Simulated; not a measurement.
# Cu4BaPt2, r2SCAN with spin-orbit coupling: a self-consistent calculation at fixed positions

Program: an electronic-structure code (development build), plane waves with its own PAW datasets. The cell is a known structure type with other elements put in, at an estimated volume. It was generated, and needn't be a real material.

## Input

Lengths are in Å, energies in eV and positions fractional. Keys for the starting density, mixing and convergence are left out.

```yaml
crystal:
  lattice:
    - [2.030071, 3.516185, 0.0]
    - [-2.030071, 3.516185, 0.0]
    - [0.0, -2.344123, 7.82333]
  atoms:
    - { symbol: Cu, position: [0.1438, 0.1438, 0.4314] }
    - { symbol: Cu, position: [0.8562, 0.8562, 0.5686] }
    - { symbol: Cu, position: [0.4423, 0.4423, 0.3269] }
    - { symbol: Cu, position: [0.5577, 0.5577, 0.6731] }
    - { symbol: Ba, position: [0.0, 0.0, 0.0] }
    - { symbol: Pt, position: [0.2436, 0.2436, 0.7308] }
    - { symbol: Pt, position: [0.7564, 0.7564, 0.2692] }
kpoints:
  mp_grid: { grid: [5, 5, 3], shift: [0.0, 0.0, 0.5] }
magnetization:
  noncollinear: true
  spin_orbit: true
scf:
  occupations: { method: gaussian, width: 0.0224 }
hamiltonian:
  pseudopotentials: { kind: paw_fr }
  xc: r2scan
basis:
  ecutwfc: 500
```

## Result

- Free energy: -57493.6613 eV per cell, -8213.3802 eV per atom (its zero depends on the PAW datasets)
- Energy extrapolated to zero smearing: -57493.6604 eV per cell
- Valence electrons: 122
- k-points at the start of the run: 24
- Spin: spinor wavefunctions, with every site's spin moment under 0.01 μB

Electrons near each atom are the smooth valence density's integral over a sphere (radii in Å: Cu 1.40, Ba 1.40, Pt 1.40). The spheres may overlap, only waves up to 11 Å⁻¹ are summed, and the values aren't ionic charges.

| Atom | Electrons |
|---|---|
| Cu 1 | 19.00 |
| Cu 2 | 19.00 |
| Cu 3 | 19.08 |
| Cu 4 | 19.08 |
| Ba 5 | 7.44 |
| Pt 6 | 17.29 |
| Pt 7 | 17.29 |

Long-wave Fourier components of the smooth valence density, as its integral over the cell times exp(-iG·r), in electrons:

| h k l | d, Å | Re | Im |
|---|---|---|---|
| 0 0 1 | 7.823 | -45.6 | 0.00 |
| 0 0 2 | 3.912 | -18.2 | 0.00 |
| 0 1 0 | 3.477 | -4.41 | 0.00 |
| 1 0 0 | 3.477 | -4.41 | 0.00 |
| 1 1 -1 | 3.477 | -4.40 | 0.00 |
| 0 1 -1 | 3.368 | -4.06 | 0.00 |
| 1 1 0 | 3.368 | -4.05 | 0.00 |
| 1 0 -1 | 3.368 | -4.06 | 0.00 |
| 0 1 1 | 3.016 | 2.55 | 0.00 |
| 1 0 1 | 3.016 | 2.55 | 0.00 |
| 1 1 -2 | 3.016 | 2.56 | 0.00 |
| 0 1 -2 | 2.814 | 8.38 | 0.00 |
| 1 1 1 | 2.814 | 8.38 | 0.00 |
| 1 0 -2 | 2.814 | 8.38 | 0.00 |

This state isn't known to be the ground state.
